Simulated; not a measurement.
# Y4Ta4O16, r2SCAN: a self-consistent calculation at fixed positions

Program: an electronic-structure code (development build), plane waves with its own PAW datasets. The cell is disordered. It was generated, and needn't be a real material.

## Input

Lengths are in Å, energies in eV and positions fractional. Keys for the starting density, mixing and convergence are left out.

```yaml
crystal:
  lattice:
    - [5.685477, 0.161652, 0.548185]
    - [0.150692, 7.354366, -1.036327]
    - [-0.125687, -0.877645, 8.150461]
  atoms:
    - { symbol: "Y", position: [0.048318, 0.376381, 0.937145] }
    - { symbol: "Y", position: [0.500266, 0.233499, 0.644377] }
    - { symbol: "Y", position: [0.515732, 0.581486, 0.453013] }
    - { symbol: "Y", position: [0.820546, 0.880838, 0.715322] }
    - { symbol: Ta, position: [0.543699, 0.5894, 0.062463] }
    - { symbol: Ta, position: [0.841726, 0.921156, 0.332703] }
    - { symbol: Ta, position: [0.174068, 0.241972, 0.343435] }
    - { symbol: Ta, position: [0.511825, 0.169036, 0.018871] }
    - { symbol: O, position: [0.830594, 0.322541, 0.216161] }
    - { symbol: O, position: [0.364167, 0.899811, 0.166408] }
    - { symbol: O, position: [0.195407, 0.883409, 0.860523] }
    - { symbol: O, position: [0.625635, 0.193765, 0.300705] }
    - { symbol: O, position: [0.094289, 0.919016, 0.080952] }
    - { symbol: O, position: [0.862309, 0.585942, 0.23771] }
    - { symbol: O, position: [0.13119, 0.557507, 0.315908] }
    - { symbol: O, position: [0.458937, 0.841565, 0.938569] }
    - { symbol: O, position: [0.196157, 0.699859, 0.95869] }
    - { symbol: O, position: [0.078788, 0.133948, 0.65557] }
    - { symbol: O, position: [0.148402, 0.700625, 0.176] }
    - { symbol: O, position: [0.91949, 0.104254, 0.053169] }
    - { symbol: O, position: [0.267006, 0.557669, 0.752877] }
    - { symbol: O, position: [0.816743, 0.823631, 0.030832] }
    - { symbol: O, position: [0.282086, 0.958969, 0.482477] }
    - { symbol: O, position: [0.546356, 0.640782, 0.782344] }
kpoints:
  mp_grid: { grid: [3, 3, 3], shift: [0.0, 0.0, 0.5] }
magnetization:
  spin_polarized: false
scf:
  occupations: { method: gaussian, width: 0.1028 }
  lower_state_search: "off"
hamiltonian:
  pseudopotentials: { kind: paw }
  xc: r2scan
basis:
  ecutwfc: 500
```

## Result

- Free energy: -64263.9159 eV per cell, -2677.6632 eV per atom (its zero depends on the PAW datasets)
- Energy extrapolated to zero smearing: -64263.8744 eV per cell
- Valence electrons: 192
- k-points at the start of the run: 14
- Spin: not polarised

Electrons near each atom are the smooth valence density's integral over a sphere (radii in Å: Y 1.40, Ta 1.40, O 0.95). The spheres may overlap, only waves up to 11 Å⁻¹ are summed, and the values aren't ionic charges.

| Atom | Electrons |
|---|---|
| Y 1 | 8.74 |
| Y 2 | 8.78 |
| Y 3 | 8.72 |
| Y 4 | 8.71 |
| Ta 5 | 10.77 |
| Ta 6 | 10.68 |
| Ta 7 | 10.69 |
| Ta 8 | 10.80 |
| O 9 | 5.48 |
| O 10 | 5.47 |
| O 11 | 5.48 |
| O 12 | 5.54 |
| O 13 | 5.49 |
| O 14 | 5.56 |
| O 15 | 5.52 |
| O 16 | 5.51 |
| O 17 | 5.56 |
| O 18 | 5.49 |
| O 19 | 5.53 |
| O 20 | 5.52 |
| O 21 | 5.50 |
| O 22 | 5.51 |
| O 23 | 5.39 |
| O 24 | 5.54 |

Long-wave Fourier components of the smooth valence density, as the integral over the cell of the density times exp(-iG·r), in electrons:

| h k l | d, Å | Re | Im |
|---|---|---|---|
| 0 0 1 | 7.918 | 27.6 | -21.9 |
| 0 1 0 | 7.191 | 9.62 | 10.4 |
| 0 1 -1 | 6.136 | 3.38 | 12.9 |
| 1 0 0 | 5.688 | -1.57 | -9.84 |
| 1 0 1 | 4.826 | 9.19 | -12.7 |
| 0 1 1 | 4.766 | -3.41 | 16.8 |
| 1 1 0 | 4.587 | 12.2 | 4.02 |
| 1 0 -1 | 4.438 | -6.54 | 11.9 |
| 1 -1 0 | 4.345 | 8.19 | 4.37 |
| 1 -1 1 | 4.216 | -25.0 | 10.5 |
| 1 1 -1 | 4.128 | 7.91 | -5.24 |
| 0 0 2 | 3.959 | -1.64 | 2.19 |
| 0 1 -2 | 3.902 | 10.5 | 8.25 |
| 1 1 1 | 3.827 | 7.01 | -0.42 |

This state isn't known to be the ground state.
